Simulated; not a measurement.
# B3SbO6, r2SCAN: a self-consistent calculation at fixed positions

Program: an electronic-structure code (development build), plane waves with its own PAW datasets. The cell is a known structure type with other elements put in, then strained and with its atoms displaced. It was generated, and needn't be a real material.

## Input

Lengths are in Å, energies in eV and positions fractional. Keys for the starting density, mixing and convergence are left out.

```yaml
crystal:
  lattice:
    - [3.418916, 2.435407, 0.064055]
    - [3.41017, -2.422943, -0.007822]
    - [1.632139, -0.087157, -6.216827]
  atoms:
    - { symbol: B, position: [0.720218, 0.29103, 0.504053] }
    - { symbol: B, position: [0.298822, 0.207075, 0.307303] }
    - { symbol: B, position: [0.80168, 0.69629, 0.69405] }
    - { symbol: Sb, position: [0.996624, 0.003215, 0.999446] }
    - { symbol: O, position: [0.394562, 0.307338, 0.445636] }
    - { symbol: O, position: [0.689343, 0.604083, 0.547514] }
    - { symbol: O, position: [0.499005, 0.085486, 0.120237] }
    - { symbol: O, position: [0.904433, 0.509099, 0.872367] }
    - { symbol: O, position: [0.787576, 0.026949, 0.674794] }
    - { symbol: O, position: [0.983365, 0.203924, 0.317604] }
kpoints:
  mp_grid: { grid: [5, 5, 3], shift: [0.0, 0.5, 0.0] }
magnetization:
  spin_polarized: false
scf:
  occupations: { method: fermi_dirac, width: 0.0377 }
  lower_state_search: "off"
hamiltonian:
  pseudopotentials: { kind: paw }
  xc: r2scan
basis:
  ecutwfc: 500
```

## Result

- Free energy: -10386.3989 eV per cell, -1038.6399 eV per atom (its zero depends on the PAW datasets)
- Energy extrapolated to zero smearing: -10386.3989 eV per cell
- Valence electrons: 60
- k-points at the start of the run: 38
- Spin: not polarised

Electrons near each atom are the smooth valence density's integral over a sphere (radii in Å: B 1.15, Sb 1.40, O 0.95). The spheres may overlap, only waves up to 11 Å⁻¹ are summed, and the values aren't ionic charges.

| Atom | Electrons |
|---|---|
| B 1 | 5.77 |
| B 2 | 6.09 |
| B 3 | 6.16 |
| Sb 4 | 13.00 |
| O 5 | 6.18 |
| O 6 | 6.19 |
| O 7 | 5.90 |
| O 8 | 6.01 |
| O 9 | 6.16 |
| O 10 | 6.09 |

Long-wave Fourier components of the smooth valence density, as its integral over the cell times exp(-iG·r), in electrons:

| h k l | d, Å | Re | Im |
|---|---|---|---|
| 0 0 1 | 6.228 | 1.16 | -0.08 |
| 1 0 0 | 3.936 | 9.53 | 11.7 |
| 0 1 0 | 3.896 | 9.73 | -11.5 |
| 0 1 1 | 3.585 | 2.01 | -1.34 |
| 1 0 1 | 3.529 | 1.38 | 1.30 |
| 1 1 0 | 3.310 | 0.79 | -0.16 |
| 1 1 1 | 3.276 | 2.63 | 0.12 |
| 1 0 -1 | 3.157 | 21.3 | -7.21 |
| 0 0 2 | 3.114 | 10.2 | 0.10 |
| 0 1 -1 | 3.078 | 20.8 | 7.50 |
| 1 1 -1 | 2.663 | 4.88 | -0.01 |
| 0 1 2 | 2.661 | 6.14 | -7.74 |
| 1 1 2 | 2.611 | 11.4 | -0.11 |
| 1 0 2 | 2.602 | 5.74 | 7.64 |

This state isn't known to be the ground state.
